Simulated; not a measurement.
# Nb2Sb2, a composed functional: a self-consistent calculation at fixed positions

Program: an electronic-structure code (development build), plane waves with its own PAW datasets. The system is an isolated atom, molecule or cluster in a periodic box.

## Input

Lengths are in Å, energies in eV and positions fractional. Keys for the starting density, mixing and convergence are left out.

```yaml
crystal:
  lattice:
    - [10.452506, 0.0, 0.0]
    - [0.0, 12.243282, 0.0]
    - [0.0, 0.0, 11.896791]
  atoms:
    - { symbol: Nb, position: [0.484449746, 0.669202602, 0.340431804], spin: 1 }
    - { symbol: Sb, position: [0.442886403, 0.540172114, 0.505803781] }
    - { symbol: Nb, position: [0.387471267, 0.330797398, 0.473506627], spin: 1 }
    - { symbol: Sb, position: [0.612528733, 0.56432926, 0.659568196] }
kpoints:
  mp_grid: { grid: [1, 1, 1], shift: [0, 0, 0] }
magnetization:
  spin_polarized: true
scf:
  occupations: { method: fermi_dirac }
hamiltonian:
  pseudopotentials: { kind: paw }
  xc: { preset: r2scan0, exx: 0.097 }
basis:
  ecutwfc: 500
```

## Result

- Free energy: -22112.6146 eV per cell, -5528.1536 eV per atom (its zero depends on the PAW datasets)
- Valence electrons: 56
- k-points at the start of the run: 1
- Spin: collinear
- Total spin moment of the cell: about 10.0 μB

Electrons near each atom are the smooth valence density's integral over a sphere (radii in Å: Nb 1.40, Sb 1.40). The spheres may overlap, only waves up to 11 Å⁻¹ are summed, and the values aren't ionic charges. The spin moments are the program's own, from other spheres that don't overlap.

| Atom | Electrons | Spin moment, μB |
|---|---|---|
| Nb 1 | 11.22 | 2.27 |
| Sb 2 | 13.39 | -0.10 |
| Nb 3 | 11.15 | 2.39 |
| Sb 4 | 13.01 | 0.49 |

Long-wave Fourier components of the smooth valence density, as its integral over the cell times exp(-iG·r), in electrons:

| h k l | d, Å | Re | Im |
|---|---|---|---|
| 0 1 0 | 12.243 | -39.5 | 9.34 |
| 0 0 1 | 11.897 | -41.0 | 0.34 |
| 1 0 0 | 10.453 | -45.4 | -4.80 |
| 0 1 1 | 8.532 | 31.3 | -7.33 |
| 0 1 -1 | 8.532 | 27.0 | 3.42 |
| 1 1 0 | 7.949 | 24.3 | -8.87 |
| 1 -1 0 | 7.949 | 39.8 | 10.5 |
| 1 0 1 | 7.852 | 23.8 | 9.78 |
| 1 0 -1 | 7.852 | 42.9 | 6.15 |
| 1 1 1 | 6.610 | -13.6 | -0.47 |
| 1 1 -1 | 6.610 | -21.8 | -1.18 |
| 1 -1 1 | 6.610 | -19.3 | -1.78 |
| 1 -1 -1 | 6.610 | -41.1 | -12.8 |
| 0 2 0 | 6.122 | 9.09 | -15.6 |

This state isn't known to be the ground state.
